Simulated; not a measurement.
# FeBeF3, PBE0: a self-consistent calculation at fixed positions

Program: an electronic-structure code (development build), plane waves with its own PAW datasets. The cell is a known structure type with other elements put in, at an estimated volume. It was generated, and needn't be a real material.

## Input

Lengths are in Å, energies in eV and positions fractional. Keys for the starting density, mixing and convergence are left out.

```yaml
crystal:
  lattice:
    - [3.57353887, 0.0, 0.0]
    - [0.0, 3.57353887, 0.0]
    - [0.0, 0.0, 3.57353887]
  atoms:
    - { symbol: Fe, position: [0.0, 0.0, 0.0], spin: 4.0 }
    - { symbol: Be, position: [0.5, 0.5, 0.5] }
    - { symbol: F, position: [0.5, 0.0, 0.0] }
    - { symbol: F, position: [0.0, 0.5, 0.0] }
    - { symbol: F, position: [0.0, 0.0, 0.5] }
kpoints:
  mp_grid: { grid: [5, 5, 5], shift: [0, 0, 0] }
magnetization:
  spin_polarized: true
scf:
  occupations: { method: fermi_dirac }
hamiltonian:
  pseudopotentials: { kind: paw }
  xc: pbe0
basis:
  ecutwfc: 420
```

## Result

- Free energy: -6991.8673 eV per cell, -1398.3735 eV per atom (its zero depends on the PAW datasets)
- Energy extrapolated to zero smearing: -6991.8644 eV per cell
- Valence electrons: 39
- k-points at the start of the run: 10
- Spin: collinear
- Total spin moment of the cell: about 5.0 μB

Electrons near each atom are the smooth valence density's integral over a sphere (radii in Å: Fe 1.40, Be 1.31, F 0.96). The spheres may overlap, only waves up to 11 Å⁻¹ are summed, and the values aren't ionic charges. The spin moments are the program's own, from other spheres that don't overlap.

| Atom | Electrons | Spin moment, μB |
|---|---|---|
| Fe 1 | 18.27 | 3.41 |
| Be 2 | 1.13 | 0.43 |
| F 3 | 6.93 | 0.16 |
| F 4 | 6.92 | 0.17 |
| F 5 | 6.93 | 0.16 |

Long-wave Fourier components of the smooth valence density, as its integral over the cell times exp(-iG·r), in electrons:

| h k l | d, Å | Re | Im |
|---|---|---|---|
| 0 0 1 | 3.574 | 17.6 | 0.00 |
| 0 1 0 | 3.574 | 17.6 | 0.00 |
| 1 0 0 | 3.574 | 17.6 | 0.00 |
| 0 1 1 | 2.527 | 5.47 | 0.00 |
| 0 1 -1 | 2.527 | 5.47 | 0.00 |
| 1 0 1 | 2.527 | 5.45 | 0.00 |
| 1 0 -1 | 2.527 | 5.45 | 0.00 |
| 1 1 0 | 2.527 | 5.58 | 0.00 |
| 1 -1 0 | 2.527 | 5.40 | 0.00 |
| 1 1 1 | 2.063 | -3.69 | 0.00 |
| 1 1 -1 | 2.063 | -3.69 | 0.00 |
| 1 -1 1 | 2.063 | -3.80 | 0.00 |
| 1 -1 -1 | 2.063 | -3.80 | 0.00 |
| 0 0 2 | 1.787 | 18.0 | 0.00 |

This state isn't known to be the ground state. A hybrid can settle in a wrong state on a partly filled d or f shell, so these values are doubtful.
